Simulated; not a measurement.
# InNSc3, PBE: a self-consistent calculation at fixed positions

Program: an electronic-structure code (development build), plane waves with its own PAW datasets. The cell matches entry 1533894 of the Crystallography Open Database, at 1.038 times its volume per atom.

## Input

Lengths are in Å, energies in eV and positions fractional. Keys for the starting density, mixing and convergence are left out.

```yaml
crystal:
  lattice:
    - [4.504315, 0.0, 0.0]
    - [0.0, 4.504315, 0.0]
    - [0.0, 0.0, 4.504315]
  atoms:
    - { symbol: In, position: [0.0, 0.0, 0.0] }
    - { symbol: "N", position: [0.5, 0.5, 0.5] }
    - { symbol: Sc, position: [0.5, 0.5, 0.0] }
    - { symbol: Sc, position: [0.0, 0.5, 0.5] }
    - { symbol: Sc, position: [0.5, 0.0, 0.5] }
kpoints:
  mp_grid: { grid: [4, 4, 4], shift: [0.0, 0.0, 0.0] }
magnetization:
  spin_polarized: false
scf:
  occupations: { method: fermi_dirac }
  lower_state_search: "off"
hamiltonian:
  pseudopotentials: { kind: paw }
  xc: pbe
basis:
  ecutwfc: 420
```

## Result

- Free energy: -12394.9168 eV per cell, -2478.9834 eV per atom (its zero depends on the PAW datasets)
- Energy extrapolated to zero smearing: -12394.8740 eV per cell
- Valence electrons: 51
- k-points at the start of the run: 10
- Spin: not polarised

Electrons near each atom are the smooth valence density's integral over a sphere (radii in Å: In 1.40, N 1.02, Sc 1.40). The spheres may overlap, only waves up to 11 Å⁻¹ are summed, and the values aren't ionic charges.

| Atom | Electrons |
|---|---|
| In 1 | 11.62 |
| N 2 | 4.88 |
| Sc 3 | 9.65 |
| Sc 4 | 9.65 |
| Sc 5 | 9.65 |

Long-wave Fourier components of the smooth valence density, as its integral over the cell times exp(-iG·r), in electrons:

| h k l | d, Å | Re | Im |
|---|---|---|---|
| 0 0 1 | 4.504 | -2.53 | 0.00 |
| 0 1 0 | 4.504 | -2.53 | 0.00 |
| 1 0 0 | 4.504 | -2.53 | 0.00 |
| 0 1 1 | 3.185 | 4.97 | 0.00 |
| 0 1 -1 | 3.185 | 4.97 | 0.00 |
| 1 0 1 | 3.185 | 4.97 | 0.00 |
| 1 0 -1 | 3.185 | 4.97 | 0.00 |
| 1 1 0 | 3.185 | 4.97 | 0.00 |
| 1 -1 0 | 3.185 | 4.97 | 0.00 |
| 1 1 1 | 2.601 | 20.1 | 0.00 |
| 1 1 -1 | 2.601 | 20.1 | 0.00 |
| 1 -1 1 | 2.601 | 20.1 | 0.00 |
| 1 -1 -1 | 2.601 | 20.1 | 0.00 |
| 0 0 2 | 2.252 | 22.3 | 0.00 |

This state isn't known to be the ground state.
